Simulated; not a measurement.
# Pb2Pd4Sc4, r2SCAN: a self-consistent calculation at fixed positions

Program: an electronic-structure code (development build), plane waves with its own PAW datasets. The cell is a known structure type with other elements put in, then strained and with its atoms displaced. It was generated, and needn't be a real material.

## Input

Lengths are in Å, energies in eV and positions fractional. Keys for the starting density, mixing and convergence are left out.

```yaml
crystal:
  lattice:
    - [6.995563, 0.131946, 0.019108]
    - [0.131946, 7.331911, 0.026674]
    - [0.009135, 0.012752, 3.429392]
  atoms:
    - { symbol: Pb, position: [4.0e-05, 0.997419, 0.002367] }
    - { symbol: Pb, position: [0.499777, 0.503423, 0.999923] }
    - { symbol: Pd, position: [0.369601, 0.874691, 0.002692] }
    - { symbol: Pd, position: [0.128145, 0.377934, 0.987225] }
    - { symbol: Pd, position: [0.621174, 0.130865, 0.009756] }
    - { symbol: Pd, position: [0.875424, 0.625214, 0.012547] }
    - { symbol: Sc, position: [0.172352, 0.672144, 0.492971] }
    - { symbol: Sc, position: [0.32734, 0.175743, 0.503425] }
    - { symbol: Sc, position: [0.826766, 0.323377, 0.497426] }
    - { symbol: Sc, position: [0.675417, 0.829321, 0.501382] }
kpoints:
  mp_grid: { grid: [3, 3, 5], shift: [0.5, 0.0, 0.0] }
magnetization:
  spin_polarized: false
scf:
  occupations: { method: methfessel_paxton, width: 0.1747 }
  lower_state_search: "off"
hamiltonian:
  pseudopotentials: { kind: paw }
  xc: r2scan
basis:
  ecutwfc: 500
```

## Result

- Free energy: -60353.7253 eV per cell, -6035.3725 eV per atom (its zero depends on the PAW datasets)
- Energy extrapolated to zero smearing: -60353.7261 eV per cell
- Valence electrons: 144
- k-points at the start of the run: 23
- Spin: not polarised

Electrons near each atom are the smooth valence density's integral over a sphere (radii in Å: Pb 1.40, Pd 1.40, Sc 1.40). The spheres may overlap, only waves up to 11 Å⁻¹ are summed, and the values aren't ionic charges.

| Atom | Electrons |
|---|---|
| Pb 1 | 12.31 |
| Pb 2 | 12.31 |
| Pd 3 | 17.63 |
| Pd 4 | 17.67 |
| Pd 5 | 17.64 |
| Pd 6 | 17.67 |
| Sc 7 | 9.70 |
| Sc 8 | 9.70 |
| Sc 9 | 9.66 |
| Sc 10 | 9.67 |

Long-wave Fourier components of the smooth valence density, as its integral over the cell times exp(-iG·r), in electrons:

| h k l | d, Å | Re | Im |
|---|---|---|---|
| 0 1 0 | 7.328 | -0.53 | 0.03 |
| 1 0 0 | 6.992 | 0.06 | -0.85 |
| 1 1 0 | 5.154 | -15.5 | 1.22 |
| 1 -1 0 | 4.968 | -16.2 | -1.08 |
| 0 2 0 | 3.664 | 0.57 | -0.05 |
| 2 0 0 | 3.496 | 0.46 | 0.12 |
| 0 0 1 | 3.429 | 40.5 | -1.33 |
| 1 2 0 | 3.296 | 16.7 | -0.22 |
| 2 1 0 | 3.201 | -15.5 | 0.16 |
| 1 -2 0 | 3.197 | -14.8 | -1.68 |
| 0 1 1 | 3.115 | 0.68 | -0.15 |
| 2 -1 0 | 3.111 | 15.2 | 0.84 |
| 0 1 -1 | 3.097 | -1.70 | 0.90 |
| 1 0 1 | 3.085 | 1.44 | -0.50 |

This state isn't known to be the ground state.
